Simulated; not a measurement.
# F6CdSn, PBE: a self-consistent calculation at fixed positions

Program: an electronic-structure code (development build), plane waves with its own PAW datasets. The cell matches entry 1537438 of the Crystallography Open Database, at 0.990 times its volume per atom.

## Input

Lengths are in Å, energies in eV and positions fractional. Keys for the starting density, mixing and convergence are left out.

```yaml
crystal:
  lattice:
    - [5.351769, 0.0, 0.0]
    - [-2.675884, 4.634771, 0.0]
    - [0.0, -3.089844, 4.806955]
  atoms:
    - { symbol: F, position: [0.421, 0.23, 0.249] }
    - { symbol: F, position: [0.019, 0.44, 0.249] }
    - { symbol: F, position: [0.809, 0.828, 0.249] }
    - { symbol: F, position: [0.579, 0.77, 0.751] }
    - { symbol: F, position: [0.981, 0.56, 0.751] }
    - { symbol: F, position: [0.191, 0.172, 0.751] }
    - { symbol: Cd, position: [0.5, 0.0, 0.5] }
    - { symbol: Sn, position: [0.0, 0.0, 0.0] }
kpoints:
  mp_grid: { grid: [4, 5, 4], shift: [0.5, 0.5, 0.0] }
magnetization:
  spin_polarized: false
scf:
  occupations: { method: gaussian, width: 0.0182 }
  lower_state_search: "off"
hamiltonian:
  pseudopotentials: { kind: paw }
  xc: pbe
basis:
  ecutwfc: 420
```

## Result

- Free energy: -19130.2835 eV per cell, -2391.2854 eV per atom (its zero depends on the PAW datasets)
- Energy extrapolated to zero smearing: -19130.2835 eV per cell
- Valence electrons: 76
- k-points at the start of the run: 40
- Spin: not polarised

Electrons near each atom are the smooth valence density's integral over a sphere (radii in Å: F 0.96, Cd 1.40, Sn 1.40). The spheres may overlap, only waves up to 11 Å⁻¹ are summed, and the values aren't ionic charges.

| Atom | Electrons |
|---|---|
| F 1 | 6.67 |
| F 2 | 6.67 |
| F 3 | 6.67 |
| F 4 | 6.67 |
| F 5 | 6.67 |
| F 6 | 6.67 |
| Cd 7 | 18.27 |
| Sn 8 | 12.46 |

Long-wave Fourier components of the smooth valence density, as its integral over the cell times exp(-iG·r), in electrons:

| h k l | d, Å | Re | Im |
|---|---|---|---|
| 0 0 1 | 4.807 | -5.72 | 0.00 |
| 0 1 -1 | 4.412 | 0.12 | 0.00 |
| 1 0 0 | 4.412 | 0.12 | 0.00 |
| 1 -1 0 | 4.412 | 0.12 | 0.00 |
| 0 1 0 | 3.899 | 20.7 | 0.00 |
| 1 0 -1 | 3.899 | 20.7 | 0.00 |
| 1 -1 1 | 3.899 | 20.7 | 0.00 |
| 0 1 -2 | 2.846 | 24.2 | 0.00 |
| 1 0 1 | 2.846 | 24.2 | 0.00 |
| 1 -1 -1 | 2.846 | 24.2 | 0.00 |
| 1 1 -1 | 2.676 | 6.10 | 0.00 |
| 1 -2 1 | 2.676 | 6.10 | 0.00 |
| 2 -1 0 | 2.676 | 6.10 | 0.00 |
| 1 0 -2 | 2.449 | -9.53 | 0.00 |

This state isn't known to be the ground state.
